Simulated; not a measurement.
# Na3Zn2As4, r2SCAN0: a self-consistent calculation at fixed positions

Program: an electronic-structure code (development build), plane waves with its own PAW datasets. The cell is a known structure type with other elements put in, then strained and with its atoms displaced. It was generated, and needn't be a real material.

## Input

Lengths are in Å, energies in eV and positions fractional. Keys for the starting density, mixing and convergence are left out.

```yaml
crystal:
  lattice:
    - [0.031453, 4.14513, 0.045208]
    - [7.763526, -2.01341, -0.014594]
    - [2.605948, -0.04692, -5.885546]
  atoms:
    - { symbol: Na, position: [0.15766, 0.291248, 0.423783] }
    - { symbol: Na, position: [0.875521, 0.721523, 0.588891] }
    - { symbol: Na, position: [0.043315, 0.015848, 0.990947] }
    - { symbol: Zn, position: [0.330335, 0.650115, 0.925587] }
    - { symbol: Zn, position: [0.688287, 0.34636, 0.057456] }
    - { symbol: As, position: [0.189401, 0.431556, 0.838981] }
    - { symbol: As, position: [0.789694, 0.609811, 0.170678] }
    - { symbol: As, position: [0.479789, 0.959677, 0.71024] }
    - { symbol: As, position: [0.557833, 0.045669, 0.319447] }
kpoints:
  mp_grid: { grid: [3, 2, 2], shift: [0, 0, 0] }
magnetization:
  spin_polarized: false
scf:
  occupations: { method: methfessel_paxton, width: 0.0331 }
hamiltonian:
  pseudopotentials: { kind: paw }
  xc: r2scan0
basis:
  ecutwfc: 500
```

## Result

The hybrid ran on the mesh above. Its free energy and density were then corrected to a 5×3×3 mesh, by adding the change that an r2SCAN run showed between the two meshes.

- Free energy: -30568.8683 eV per cell, -3396.5409 eV per atom (its zero depends on the PAW datasets)
- Valence electrons: 111
- k-points at the start of the run: 8
- Spin: not polarised

Electrons near each atom are the smooth valence density's integral over a sphere (radii in Å: Na 1.40, Zn 1.40, As 1.40). The spheres may overlap, only waves up to 11 Å⁻¹ are summed, and the values aren't ionic charges.

| Atom | Electrons |
|---|---|
| Na 1 | 8.26 |
| Na 2 | 8.31 |
| Na 3 | 8.32 |
| Zn 4 | 12.14 |
| Zn 5 | 11.68 |
| As 6 | 14.54 |
| As 7 | 14.07 |
| As 8 | 14.21 |
| As 9 | 14.18 |

Long-wave Fourier components of the smooth valence density, as its integral over the cell times exp(-iG·r), in electrons:

| h k l | d, Å | Re | Im |
|---|---|---|---|
| 0 1 0 | 7.115 | -4.84 | 1.78 |
| 0 0 1 | 5.887 | 18.2 | 2.48 |
| 0 1 1 | 5.841 | -29.4 | 0.37 |
| 1 0 0 | 4.003 | -7.39 | 0.68 |
| 1 -1 0 | 3.954 | -10.8 | 2.32 |
| 0 1 -1 | 3.838 | -9.02 | 0.97 |
| 0 2 1 | 3.799 | -7.04 | 3.35 |
| 0 2 0 | 3.558 | 16.4 | -3.57 |
| 1 -1 -1 | 3.506 | 20.9 | 3.67 |
| 1 0 1 | 3.462 | 26.8 | -1.41 |
| 0 1 2 | 3.218 | 5.73 | -4.20 |
| 1 0 -1 | 3.177 | -20.7 | -2.00 |
| 1 1 0 | 3.157 | -22.4 | 1.97 |
| 1 1 1 | 3.130 | 23.9 | -5.09 |

This state isn't known to be the ground state.
